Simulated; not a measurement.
# Cu2S2Fe2O6Bi2BrTm, a composed functional: a self-consistent calculation at fixed positions

Program: an electronic-structure code (development build), plane waves with its own PAW datasets. The cell is a stack of two films. It was generated, and needn't be a real material.

## Input

Lengths are in Å, energies in eV and positions fractional. Keys for the starting density, mixing and convergence are left out.

```yaml
crystal:
  lattice:
    - [3.883383, -0.096786, 0.007614]
    - [0.096786, -3.75123, -0.088488]
    - [0.036503, 0.424249, 17.924275]
  atoms:
    - { symbol: Cu, position: [0.458996, 0.486167, 0.343395] }
    - { symbol: Cu, position: [0.959922, 0.967072, 0.341284] }
    - { symbol: S, position: [0.477089, 0.9478, 0.264191] }
    - { symbol: S, position: [0.964867, 0.496791, 0.407293] }
    - { symbol: Fe, position: [0.004104, 0.982829, 0.106431] }
    - { symbol: Fe, position: [0.466393, 0.476041, 0.103879] }
    - { symbol: O, position: [0.527959, 0.005264, 0.060498] }
    - { symbol: O, position: [0.984445, 0.466183, 0.139449] }
    - { symbol: Bi, position: [0.272049, 0.74958, 0.560472] }
    - { symbol: Bi, position: [0.261599, 0.7767, 0.819209] }
    - { symbol: Br, position: [0.779493, 0.255473, 0.949276] }
    - { symbol: Tm, position: [0.734709, 0.257893, 0.685721] }
    - { symbol: O, position: [0.763213, 0.7788, 0.617449] }
    - { symbol: O, position: [0.217255, 0.26917, 0.611688] }
    - { symbol: O, position: [0.739994, 0.767237, 0.753713] }
    - { symbol: O, position: [0.239608, 0.251222, 0.764115] }
kpoints:
  mp_grid: { grid: [5, 5, 1], shift: [0.0, 0.5, 0.5] }
magnetization:
  spin_polarized: false
scf:
  occupations: { method: gaussian, width: 0.0864 }
  lower_state_search: "off"
hamiltonian:
  pseudopotentials: { kind: paw }
  xc: { exchange: rpw86, correlation: pbe }
basis:
  ecutwfc: 420
```

## Result

- Free energy: -68349.8417 eV per cell, -4271.8651 eV per atom (its zero depends on the PAW datasets)
- Energy extrapolated to zero smearing: -68349.7754 eV per cell
- Valence electrons: 178
- k-points at the start of the run: 13
- Spin: not polarised

Electrons near each atom are the smooth valence density's integral over a sphere (radii in Å: Cu 1.40, S 1.32, Fe 1.40, O 0.95, Bi 1.40, Br 1.40, Tm 1.40). The spheres may overlap, only waves up to 11 Å⁻¹ are summed, and the values aren't ionic charges.

| Atom | Electrons |
|---|---|
| Cu 1 | 18.89 |
| Cu 2 | 18.92 |
| S 3 | 5.31 |
| S 4 | 5.57 |
| Fe 5 | 15.82 |
| Fe 6 | 15.80 |
| O 7 | 5.56 |
| O 8 | 5.63 |
| Bi 9 | 12.93 |
| Bi 10 | 12.83 |
| Br 11 | 6.00 |
| Tm 12 | 21.12 |
| O 13 | 5.79 |
| O 14 | 5.80 |
| O 15 | 5.75 |
| O 16 | 5.77 |

Long-wave Fourier components of the smooth valence density, as its integral over the cell times exp(-iG·r), in electrons:

| h k l | d, Å | Re | Im |
|---|---|---|---|
| 0 0 1 | 17.909 | -9.87 | -5.29 |
| 0 0 2 | 8.954 | -26.0 | -20.7 |
| 0 0 3 | 5.970 | 32.4 | -36.5 |
| 0 0 4 | 4.477 | -50.3 | -41.8 |
| 1 0 0 | 3.880 | -1.12 | 1.05 |
| 1 0 1 | 3.796 | -9.28 | -2.80 |
| 1 0 -1 | 3.787 | 4.26 | 1.88 |
| 0 1 0 | 3.744 | 0.98 | -1.49 |
| 0 1 -1 | 3.700 | -1.76 | -5.91 |
| 0 1 1 | 3.631 | 11.8 | -2.30 |
| 0 0 5 | 3.582 | -26.5 | 35.3 |
| 1 0 2 | 3.567 | 10.5 | -8.58 |
| 1 0 -2 | 3.552 | -8.57 | -10.7 |
| 0 1 -2 | 3.514 | 11.9 | 7.75 |

This state isn't known to be the ground state.
